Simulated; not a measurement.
# Ni2H2Tb, r2SCAN: a self-consistent calculation at fixed positions

Program: an electronic-structure code (development build), plane waves with its own PAW datasets. The cell is a crystal's, with a point defect. It was generated, and needn't be a real material.

## Input

Lengths are in Å, energies in eV and positions fractional. Keys for the starting density, mixing and convergence are left out.

```yaml
crystal:
  lattice:
    - [3.779856, -0.08593, -0.131409]
    - [-1.964346, 3.342969, 0.010811]
    - [-0.134159, -0.064713, 3.835379]
  atoms:
    - { symbol: Ni, position: [0.329344, 0.65324, 0.514713] }
    - { symbol: Ni, position: [0.719756, 0.398933, 0.51761] }
    - { symbol: H, position: [0.671024, 0.317908, 0.014281] }
    - { symbol: H, position: [0.41728, 0.682466, 0.033593] }
    - { symbol: Tb, position: [0.02334, 0.029944, 0.027338] }
kpoints:
  mp_grid: { grid: [6, 6, 5], shift: [0.5, 0.5, 0.5] }
magnetization:
  spin_polarized: false
scf:
  occupations: { method: gaussian, width: 0.0224 }
  lower_state_search: standard
hamiltonian:
  pseudopotentials: { kind: paw }
  xc: r2scan
basis:
  ecutwfc: 500
```

## Result

- Free energy: -21673.7356 eV per cell, -4334.7471 eV per atom (its zero depends on the PAW datasets)
- Energy extrapolated to zero smearing: -21673.7353 eV per cell
- Valence electrons: 57
- k-points at the start of the run: 90
- Spin: not polarised

Electrons near each atom are the smooth valence density's integral over a sphere (radii in Å: Ni 1.38, H 0.66, Tb 1.40). The spheres may overlap, only waves up to 11 Å⁻¹ are summed, and the values aren't ionic charges.

| Atom | Electrons |
|---|---|
| Ni 1 | 18.38 |
| Ni 2 | 18.38 |
| H 3 | 0.70 |
| H 4 | 0.71 |
| Tb 5 | 17.07 |

Long-wave Fourier components of the smooth valence density, as its integral over the cell times exp(-iG·r), in electrons:

| h k l | d, Å | Re | Im |
|---|---|---|---|
| 0 0 1 | 3.827 | -14.9 | 0.48 |
| 1 -1 0 | 3.341 | -0.52 | 0.57 |
| 0 1 0 | 3.296 | -8.00 | 0.91 |
| 1 0 0 | 3.208 | 1.70 | -0.04 |
| 1 -1 -1 | 2.574 | 20.2 | 3.43 |
| 1 0 -1 | 2.558 | 17.9 | -0.10 |
| 0 1 -1 | 2.543 | 26.7 | -1.33 |
| 1 -1 1 | 2.463 | 20.2 | -2.10 |
| 0 1 1 | 2.454 | 25.2 | -7.85 |
| 1 0 1 | 2.369 | 15.6 | -4.54 |
| 1 -2 0 | 1.938 | 27.0 | 4.75 |
| 0 0 2 | 1.913 | 27.3 | -6.73 |
| 2 -1 0 | 1.885 | 27.3 | -4.02 |
| 1 1 0 | 1.861 | 24.2 | -8.06 |

This state isn't known to be the ground state.
